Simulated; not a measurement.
# GeNbTa, r2SCAN: a self-consistent calculation at fixed positions

Program: an electronic-structure code (development build), plane waves with its own PAW datasets. The cell is a known structure type with other elements put in, then strained and with its atoms displaced. It was generated, and needn't be a real material.

## Input

Lengths are in Å, energies in eV and positions fractional. Keys for the starting density, mixing and convergence are left out.

```yaml
crystal:
  lattice:
    - [0.003355, 3.003684, 2.921842]
    - [2.942367, 0.033041, 2.892156]
    - [2.990371, 3.022003, -0.014964]
  atoms:
    - { symbol: Ge, position: [0.230073, 0.259978, 0.24256] }
    - { symbol: Nb, position: [0.994167, 0.983021, 0.051434] }
    - { symbol: Ta, position: [0.434862, 0.566926, 0.537024] }
kpoints:
  mp_grid: { grid: [5, 5, 5], shift: [0.0, 0.0, 0.5] }
magnetization:
  spin_polarized: false
scf:
  occupations: { method: fermi_dirac }
  lower_state_search: "off"
hamiltonian:
  pseudopotentials: { kind: paw }
  xc: r2scan
basis:
  ecutwfc: 500
```

## Result

- Free energy: -18809.2883 eV per cell, -6269.7628 eV per atom (its zero depends on the PAW datasets)
- Energy extrapolated to zero smearing: -18809.2618 eV per cell
- Valence electrons: 40
- k-points at the start of the run: 63
- Spin: not polarised

Electrons near each atom are the smooth valence density's integral over a sphere (radii in Å: Ge 1.40, Nb 1.40, Ta 1.40). The spheres may overlap, only waves up to 11 Å⁻¹ are summed, and the values aren't ionic charges.

| Atom | Electrons |
|---|---|
| Ge 1 | 14.07 |
| Nb 2 | 11.70 |
| Ta 3 | 11.50 |

Long-wave Fourier components of the smooth valence density, as its integral over the cell times exp(-iG·r), in electrons:

| h k l | d, Å | Re | Im |
|---|---|---|---|
| 0 0 1 | 3.446 | 0.49 | -11.2 |
| 1 1 1 | 3.423 | -0.85 | 10.9 |
| 1 0 0 | 3.419 | 2.14 | -13.2 |
| 0 1 0 | 3.373 | 0.19 | -6.35 |
| 1 0 1 | 2.996 | 3.40 | -2.46 |
| 0 1 1 | 2.964 | 2.03 | -5.29 |
| 1 1 0 | 2.914 | 3.31 | 0.27 |
| 1 1 2 | 2.126 | 14.6 | -2.56 |
| 2 1 1 | 2.094 | 15.1 | 1.83 |
| 1 0 -1 | 2.094 | 14.4 | 4.26 |
| 1 -1 0 | 2.089 | 14.0 | 3.90 |
| 0 1 -1 | 2.084 | 14.7 | 0.14 |
| 1 2 1 | 2.062 | 14.2 | -2.17 |
| 2 1 2 | 1.809 | 1.79 | -7.39 |

This state isn't known to be the ground state.
